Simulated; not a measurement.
# O6CuSr2Ti, a composed functional +U: a self-consistent calculation at fixed positions

Program: an electronic-structure code (development build), plane waves with its own PAW datasets. The cell is a known structure type with other elements put in, at an estimated volume. It was generated, and needn't be a real material.

## Input

Lengths are in Å, energies in eV and positions fractional. Keys for the starting density, mixing and convergence are left out.

```yaml
crystal:
  lattice:
    - [0.0, 3.99427055, 3.99427055]
    - [3.99427055, 0.0, 3.99427055]
    - [3.99427055, 3.99427055, 0.0]
  atoms:
    - { symbol: O, position: [0.75, 0.25, 0.25] }
    - { symbol: O, position: [0.25, 0.75, 0.25] }
    - { symbol: O, position: [0.25, 0.75, 0.75] }
    - { symbol: O, position: [0.75, 0.25, 0.75] }
    - { symbol: O, position: [0.25, 0.25, 0.75] }
    - { symbol: O, position: [0.75, 0.75, 0.25] }
    - { symbol: Cu, position: [0.5, 0.5, 0.5] }
    - { symbol: Sr, position: [0.25, 0.25, 0.25] }
    - { symbol: Sr, position: [0.75, 0.75, 0.75] }
    - { symbol: Ti, position: [0.0, 0.0, 0.0] }
kpoints:
  mp_grid: { grid: [4, 4, 4], shift: [0.0, 0.0, 0.0] }
magnetization:
  spin_polarized: false
scf:
  occupations: { method: fermi_dirac }
  lower_state_search: "off"
hamiltonian:
  pseudopotentials: { kind: paw }
  xc: { exchange: slater, correlation: pbe }
  hubbard:
    projectors: all-electron-ortho-atomic
    sites:
      - { species: Cu, l: d, u_eff: 5.61 }
      - { species: Ti, l: d, u_eff: 1.4 }
basis:
  ecutwfc: 420
```

## Result

- Free energy: -19042.1102 eV per cell, -1904.2110 eV per atom (its zero depends on the PAW datasets)
- Energy extrapolated to zero smearing: -19042.0024 eV per cell
- Valence electrons: 87
- k-points at the start of the run: 8
- Spin: not polarised

Electrons near each atom are the smooth valence density's integral over a sphere (radii in Å: O 0.95, Cu 1.40, Sr 1.40, Ti 1.40). The spheres may overlap, only waves up to 11 Å⁻¹ are summed, and the values aren't ionic charges.

| Atom | Electrons |
|---|---|
| O 1 | 5.52 |
| O 2 | 5.52 |
| O 3 | 5.52 |
| O 4 | 5.52 |
| O 5 | 5.52 |
| O 6 | 5.52 |
| Cu 7 | 19.24 |
| Sr 8 | 8.00 |
| Sr 9 | 8.00 |
| Ti 10 | 11.64 |

Eigenvalues of the Hubbard occupation matrices (for one spin):

- Cu 7 3d: 0.82 0.82 1.00 1.00 1.00
- Ti 10 3d: 0.21 0.21 0.21 0.29 0.29

Long-wave Fourier components of the smooth valence density, as its integral over the cell times exp(-iG·r), in electrons:

| h k l | d, Å | Re | Im |
|---|---|---|---|
| 0 0 1 | 4.612 | -7.36 | 0.00 |
| 0 1 0 | 4.612 | -7.36 | 0.00 |
| 1 0 0 | 4.612 | -7.36 | 0.00 |
| 1 1 1 | 4.612 | -7.36 | 0.00 |
| 0 1 1 | 3.994 | 22.5 | 0.00 |
| 1 0 1 | 3.994 | 22.5 | 0.00 |
| 1 1 0 | 3.994 | 22.5 | 0.00 |
| 1 2 1 | 2.824 | 20.8 | 0.00 |
| 2 1 1 | 2.824 | 20.8 | 0.00 |
| 0 1 -1 | 2.824 | 20.8 | 0.00 |
| 1 0 -1 | 2.824 | 20.8 | 0.00 |
| 1 1 2 | 2.824 | 20.8 | 0.00 |
| 1 -1 0 | 2.824 | 20.8 | 0.00 |
| 0 1 2 | 2.409 | -7.02 | 0.00 |

This state isn't known to be the ground state.
